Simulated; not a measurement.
# S2ErRb, PBE: a self-consistent calculation at fixed positions

Program: an electronic-structure code (development build), plane waves with its own PAW datasets. The cell is a known structure type with other elements put in, then strained and with its atoms displaced. It was generated, and needn't be a real material.

## Input

Lengths are in Å, energies in eV and positions fractional. Keys for the starting density, mixing and convergence are left out.

```yaml
crystal:
  lattice:
    - [3.859674, -0.0212, 0.010203]
    - [-1.948197, 3.379067, -0.11285]
    - [0.031542, -2.481011, 7.709309]
  atoms:
    - { symbol: S, position: [0.317445, 0.515253, 0.68056] }
    - { symbol: S, position: [0.782191, 0.543682, 0.321123] }
    - { symbol: Er, position: [0.497854, 0.955314, 0.524085] }
    - { symbol: Rb, position: [0.977642, 0.960142, 0.960142] }
kpoints:
  mp_grid: { grid: [6, 6, 3], shift: [0.5, 0.0, 0.0] }
magnetization:
  spin_polarized: false
scf:
  occupations: { method: fermi_dirac }
  lower_state_search: "off"
hamiltonian:
  pseudopotentials: { kind: paw }
  xc: pbe
basis:
  ecutwfc: 420
```

## Result

- Free energy: -17162.6126 eV per cell, -4290.6532 eV per atom (its zero depends on the PAW datasets)
- Energy extrapolated to zero smearing: -17162.3450 eV per cell
- Valence electrons: 43
- k-points at the start of the run: 54
- Spin: not polarised

Electrons near each atom are the smooth valence density's integral over a sphere (radii in Å: S 1.32, Er 1.40, Rb 1.40). The spheres may overlap, only waves up to 11 Å⁻¹ are summed, and the values aren't ionic charges.

| Atom | Electrons |
|---|---|
| S 1 | 5.65 |
| S 2 | 5.34 |
| Er 3 | 20.29 |
| Rb 4 | 7.52 |

Long-wave Fourier components of the smooth valence density, as its integral over the cell times exp(-iG·r), in electrons:

| h k l | d, Å | Re | Im |
|---|---|---|---|
| 0 0 1 | 7.626 | -17.2 | 4.94 |
| 0 0 2 | 3.813 | 15.7 | -2.35 |
| 0 1 -1 | 3.358 | -7.06 | -6.89 |
| 1 -1 0 | 3.311 | -8.91 | 3.45 |
| 1 0 0 | 3.285 | -11.4 | 0.59 |
| 1 -1 1 | 3.258 | 12.6 | -4.79 |
| 1 0 -1 | 3.223 | 14.6 | 3.59 |
| 0 1 0 | 3.173 | 13.0 | 6.41 |
| 0 1 -2 | 2.982 | 19.8 | 6.25 |
| 1 -1 -1 | 2.855 | 21.5 | -3.48 |
| 1 0 1 | 2.846 | 21.9 | -1.95 |
| 1 -1 2 | 2.757 | -5.24 | 8.38 |
| 1 0 -2 | 2.729 | -5.92 | -6.63 |
| 0 1 1 | 2.632 | -8.08 | -0.55 |

This state isn't known to be the ground state.
